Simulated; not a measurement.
# GeScPd2, r2SCAN: a self-consistent calculation at fixed positions

Program: an electronic-structure code (development build), plane waves with its own PAW datasets. The cell is a known structure type with other elements put in, then strained and with its atoms displaced. It was generated, and needn't be a real material.

## Input

Lengths are in Å, energies in eV and positions fractional. Keys for the starting density, mixing and convergence are left out.

```yaml
crystal:
  lattice:
    - [-0.043616, 3.054317, 3.095211]
    - [3.060192, -0.037924, 3.08952]
    - [3.076311, 3.064745, -0.054044]
  atoms:
    - { symbol: Ge, position: [0.513781, 0.50355, 0.513583] }
    - { symbol: Sc, position: [0.985743, 0.013863, 0.999431] }
    - { symbol: Pd, position: [0.259723, 0.252436, 0.23962] }
    - { symbol: Pd, position: [0.760028, 0.739887, 0.763464] }
kpoints:
  mp_grid: { grid: [5, 5, 5], shift: [0.0, 0.5, 0.0] }
magnetization:
  spin_polarized: false
scf:
  occupations: { method: fermi_dirac }
  lower_state_search: "off"
hamiltonian:
  pseudopotentials: { kind: paw }
  xc: r2scan
basis:
  ecutwfc: 500
```

## Result

- Free energy: -20417.9190 eV per cell, -5104.4797 eV per atom (its zero depends on the PAW datasets)
- Energy extrapolated to zero smearing: -20417.8950 eV per cell
- Valence electrons: 61
- k-points at the start of the run: 63
- Spin: not polarised

Electrons near each atom are the smooth valence density's integral over a sphere (radii in Å: Ge 1.40, Sc 1.40, Pd 1.40). The spheres may overlap, only waves up to 11 Å⁻¹ are summed, and the values aren't ionic charges.

| Atom | Electrons |
|---|---|
| Ge 1 | 13.19 |
| Sc 2 | 9.89 |
| Pd 3 | 17.56 |
| Pd 4 | 17.55 |

Long-wave Fourier components of the smooth valence density, as its integral over the cell times exp(-iG·r), in electrons:

| h k l | d, Å | Re | Im |
|---|---|---|---|
| 0 0 1 | 3.605 | -1.33 | 0.92 |
| 1 0 0 | 3.589 | -3.33 | 1.58 |
| 0 1 0 | 3.581 | -4.43 | -0.43 |
| 1 1 1 | 3.523 | -4.13 | 2.12 |
| 1 1 0 | 3.119 | -7.70 | -0.15 |
| 0 1 1 | 3.090 | -7.67 | -1.96 |
| 1 0 1 | 3.078 | -7.64 | 0.64 |
| 1 0 -1 | 2.216 | 29.5 | -0.51 |
| 0 1 -1 | 2.208 | 29.3 | 0.65 |
| 1 -1 0 | 2.191 | 29.0 | -1.16 |
| 1 2 1 | 2.174 | 28.7 | -2.42 |
| 2 1 1 | 2.174 | 28.5 | -3.54 |
| 1 1 2 | 2.171 | 28.4 | -3.04 |
| 1 1 -1 | 1.893 | -4.73 | 0.20 |

This state isn't known to be the ground state.
